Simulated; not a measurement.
# Br2Pt4, PBE with spin-orbit coupling: a self-consistent calculation at fixed positions

Program: an electronic-structure code (development build), plane waves with its own PAW datasets. The cell is a known structure type with other elements put in, at an estimated volume, with no exact symmetry. It was generated, and needn't be a real material.

## Input

Lengths are in Å, energies in eV and positions fractional. Keys for the starting density, mixing and convergence are left out.

```yaml
crystal:
  lattice:
    - [-0.04970771, 3.85728503, 3.84266918]
    - [3.7293448, 0.17050198, 3.62246049]
    - [3.86478393, 3.77251547, 0.03506286]
  atoms:
    - { symbol: Br, position: [0.980452, 0.005681, 0.969639] }
    - { symbol: Br, position: [0.282458, 0.252049, 0.228467] }
    - { symbol: Pt, position: [0.632872, 0.62904, 0.635549] }
    - { symbol: Pt, position: [0.172876, 0.639994, 0.598489] }
    - { symbol: Pt, position: [0.608866, 0.608742, 0.11069] }
    - { symbol: Pt, position: [0.631635, 0.122226, 0.632332] }
kpoints:
  mp_grid: { grid: [4, 4, 4], shift: [0.0, 0.0, 0.0] }
magnetization:
  noncollinear: true
  spin_orbit: true
scf:
  occupations: { method: fermi_dirac, width: 0.0427 }
hamiltonian:
  pseudopotentials: { kind: paw_fr }
  xc: pbe
basis:
  ecutwfc: 420
```

## Result

- Free energy: -55792.3855 eV per cell, -9298.7309 eV per atom (its zero depends on the PAW datasets)
- Energy extrapolated to zero smearing: -55792.3636 eV per cell
- Valence electrons: 86
- k-points at the start of the run: 36
- Spin: spinor wavefunctions, with every site's spin moment under 0.01 μB

Electrons near each atom are the smooth valence density's integral over a sphere (radii in Å: Br 1.40, Pt 1.40). The spheres may overlap, only waves up to 11 Å⁻¹ are summed, and the values aren't ionic charges.

| Atom | Electrons |
|---|---|
| Br 1 | 5.99 |
| Br 2 | 6.00 |
| Pt 3 | 17.10 |
| Pt 4 | 17.00 |
| Pt 5 | 17.13 |
| Pt 6 | 17.17 |

Long-wave Fourier components of the smooth valence density, as its integral over the cell times exp(-iG·r), in electrons:

| h k l | d, Å | Re | Im |
|---|---|---|---|
| 1 0 0 | 4.472 | -19.8 | 13.3 |
| 1 1 1 | 4.394 | -13.1 | -14.7 |
| 0 0 1 | 4.333 | -14.2 | 16.3 |
| 0 1 0 | 4.131 | -14.5 | 14.9 |
| 0 1 1 | 3.817 | -2.37 | -0.01 |
| 1 0 1 | 3.722 | -3.48 | 1.18 |
| 1 1 0 | 3.705 | 6.89 | 0.46 |
| 1 0 -1 | 2.728 | 5.38 | 3.69 |
| 2 1 1 | 2.722 | 4.98 | 9.79 |
| 1 1 2 | 2.699 | 5.01 | -2.18 |
| 1 -1 0 | 2.632 | 4.29 | 2.27 |
| 1 2 1 | 2.594 | 2.96 | 2.98 |
| 0 1 -1 | 2.539 | 3.51 | -3.34 |
| 0 1 2 | 2.324 | 9.50 | 15.3 |

This state isn't known to be the ground state.
